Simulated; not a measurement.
# Rb2Li2Cr2O8, PBE: a self-consistent calculation at fixed positions

Program: an electronic-structure code (development build), plane waves with its own PAW datasets. The cell matches entry 2100902 of the Crystallography Open Database, at 0.985 times its volume per atom.

## Input

Lengths are in Å, energies in eV and positions fractional. Keys for the starting density, mixing and convergence are left out.

```yaml
crystal:
  lattice:
    - [5.374557, 0.0, 0.0]
    - [-2.687279, 4.654507, 0.0]
    - [0.0, 0.0, 9.128221]
  atoms:
    - { symbol: Rb, position: [0.0, 0.0, 0.0] }
    - { symbol: Rb, position: [0.0, 0.0, 0.5] }
    - { symbol: Li, position: [0.3333, 0.6667, 0.182] }
    - { symbol: Li, position: [0.6667, 0.3333, 0.682] }
    - { symbol: Cr, position: [0.3333, 0.6667, 0.7951] }
    - { symbol: Cr, position: [0.6667, 0.3333, 0.2951] }
    - { symbol: O, position: [0.3333, 0.6667, 0.9731] }
    - { symbol: O, position: [0.6667, 0.3333, 0.4731] }
    - { symbol: O, position: [0.3864, 0.349, 0.2387] }
    - { symbol: O, position: [0.651, 0.0374, 0.2387] }
    - { symbol: O, position: [0.9626, 0.6136, 0.2387] }
    - { symbol: O, position: [0.349, 0.3864, 0.7387] }
    - { symbol: O, position: [0.0374, 0.651, 0.7387] }
    - { symbol: O, position: [0.6136, 0.9626, 0.7387] }
kpoints:
  mp_grid: { grid: [4, 4, 2], shift: [0.0, 0.0, 0.0] }
magnetization:
  spin_polarized: false
scf:
  occupations: { method: fermi_dirac }
  lower_state_search: "off"
hamiltonian:
  pseudopotentials: { kind: paw }
  xc: pbe
basis:
  ecutwfc: 420
```

## Result

- Free energy: -18248.1681 eV per cell, -1303.4406 eV per atom (its zero depends on the PAW datasets)
- Energy extrapolated to zero smearing: -18248.1681 eV per cell
- Valence electrons: 100
- k-points at the start of the run: 14
- Spin: not polarised

Electrons near each atom are the smooth valence density's integral over a sphere (radii in Å: Rb 1.40, Li 1.40, Cr 1.40, O 0.95). The spheres may overlap, only waves up to 11 Å⁻¹ are summed, and the values aren't ionic charges.

| Atom | Electrons |
|---|---|
| Rb 1 | 7.46 |
| Rb 2 | 7.46 |
| Li 3 | 3.72 |
| Li 4 | 3.72 |
| Cr 5 | 17.14 |
| Cr 6 | 17.14 |
| O 7 | 5.74 |
| O 8 | 5.74 |
| O 9 | 5.72 |
| O 10 | 5.72 |
| O 11 | 5.72 |
| O 12 | 5.72 |
| O 13 | 5.72 |
| O 14 | 5.72 |

Long-wave Fourier components of the smooth valence density, as its integral over the cell times exp(-iG·r), in electrons:

| h k l | d, Å | Re | Im |
|---|---|---|---|
| 1 0 0 | 4.654 | -10.4 | 0.00 |
| 0 1 0 | 4.654 | -10.4 | 0.00 |
| 1 -1 0 | 4.654 | -10.5 | 0.00 |
| 0 0 2 | 4.564 | -31.5 | 7.62 |
| 1 0 1 | 4.147 | 20.2 | -15.5 |
| 1 0 -1 | 4.147 | -20.2 | -15.5 |
| 0 1 1 | 4.147 | -20.2 | 15.5 |
| 0 1 -1 | 4.147 | 20.2 | 15.5 |
| 1 -1 1 | 4.147 | -20.2 | 15.5 |
| 1 -1 -1 | 4.147 | 20.2 | 15.5 |
| 1 0 2 | 3.259 | 17.6 | -4.76 |
| 1 0 -2 | 3.259 | 17.6 | 4.76 |
| 0 1 2 | 3.259 | 17.6 | -4.76 |
| 0 1 -2 | 3.259 | 17.6 | 4.76 |

This state isn't known to be the ground state.
